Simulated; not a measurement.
# N2C5OH6, PBE: a self-consistent calculation at fixed positions

Program: an electronic-structure code (development build), plane waves with its own PAW datasets. The system is an isolated atom, molecule or cluster in a periodic box.

## Input

Lengths are in Å, energies in eV and positions fractional. Keys for the starting density, mixing and convergence are left out.

```yaml
crystal:
  lattice:
    - [14.314271, 0.0, 0.0]
    - [0.0, 15.160981, 0.0]
    - [0.0, 0.0, 18.205427]
  atoms:
    - { symbol: "N", position: [0.425175519, 0.569769372, 0.515883258] }
    - { symbol: C, position: [0.429197315, 0.569106611, 0.591092774] }
    - { symbol: C, position: [0.474466469, 0.500217846, 0.625799145] }
    - { symbol: C, position: [0.514490733, 0.431784558, 0.581443663] }
    - { symbol: "N", position: [0.507923325, 0.43680016, 0.509032036] }
    - { symbol: C, position: [0.463180723, 0.506626049, 0.477120334] }
    - { symbol: O, position: [0.455170315, 0.508106559, 0.396881215] }
    - { symbol: C, position: [0.545289954, 0.537271465, 0.372961608] }
    - { symbol: H, position: [0.399839016, 0.622491202, 0.622202185] }
    - { symbol: H, position: [0.477611331, 0.495696744, 0.685620998] }
    - { symbol: H, position: [0.547950455, 0.377508798, 0.610538968] }
    - { symbol: H, position: [0.600160984, 0.49212569, 0.38929963] }
    - { symbol: H, position: [0.544608961, 0.538227599, 0.314379002] }
    - { symbol: H, position: [0.560893442, 0.601504255, 0.392962358] }
kpoints:
  mp_grid: { grid: [1, 1, 1], shift: [0.0, 0.0, 0.0] }
magnetization:
  spin_polarized: false
scf:
  occupations: { method: fermi_dirac, width: 0.0268 }
  lower_state_search: "off"
hamiltonian:
  pseudopotentials: { kind: paw }
  xc: pbe
basis:
  ecutwfc: 420
```

## Result

- Free energy: -2683.6661 eV per cell, -191.6904 eV per atom (its zero depends on the PAW datasets)
- Energy extrapolated to zero smearing: -2683.6661 eV per cell
- Valence electrons: 42
- k-points at the start of the run: 1
- Spin: not polarised

Electrons near each atom are the smooth valence density's integral over a sphere (radii in Å: N 1.02, C 1.06, O 0.95, H 0.66). The spheres may overlap, only waves up to 11 Å⁻¹ are summed, and the values aren't ionic charges.

| Atom | Electrons |
|---|---|
| N 1 | 5.48 |
| C 2 | 4.77 |
| C 3 | 4.66 |
| C 4 | 4.78 |
| N 5 | 5.45 |
| C 6 | 5.04 |
| O 7 | 5.88 |
| C 8 | 4.81 |
| H 9 | 0.89 |
| H 10 | 0.87 |
| H 11 | 0.87 |
| H 12 | 0.89 |
| H 13 | 0.91 |
| H 14 | 0.92 |

Long-wave Fourier components of the smooth valence density, as its integral over the cell times exp(-iG·r), in electrons:

| h k l | d, Å | Re | Im |
|---|---|---|---|
| 0 0 1 | 18.205 | -34.6 | 0.55 |
| 0 1 0 | 15.161 | -38.7 | 2.30 |
| 1 0 0 | 14.314 | -39.0 | -4.69 |
| 0 1 1 | 11.650 | 32.9 | -1.61 |
| 0 1 -1 | 11.650 | 30.7 | -1.63 |
| 1 0 1 | 11.253 | 34.3 | 3.86 |
| 1 0 -1 | 11.253 | 30.1 | 4.90 |
| 1 1 0 | 10.408 | 38.1 | 2.62 |
| 1 -1 0 | 10.408 | 33.9 | 5.99 |
| 0 0 2 | 9.103 | 17.4 | -1.27 |
| 1 1 1 | 9.036 | -34.6 | -1.75 |
| 1 1 -1 | 9.036 | -28.5 | -4.10 |
| 1 -1 1 | 9.036 | -28.3 | -6.25 |
| 1 -1 -1 | 9.036 | -27.0 | -3.99 |

This state isn't known to be the ground state.
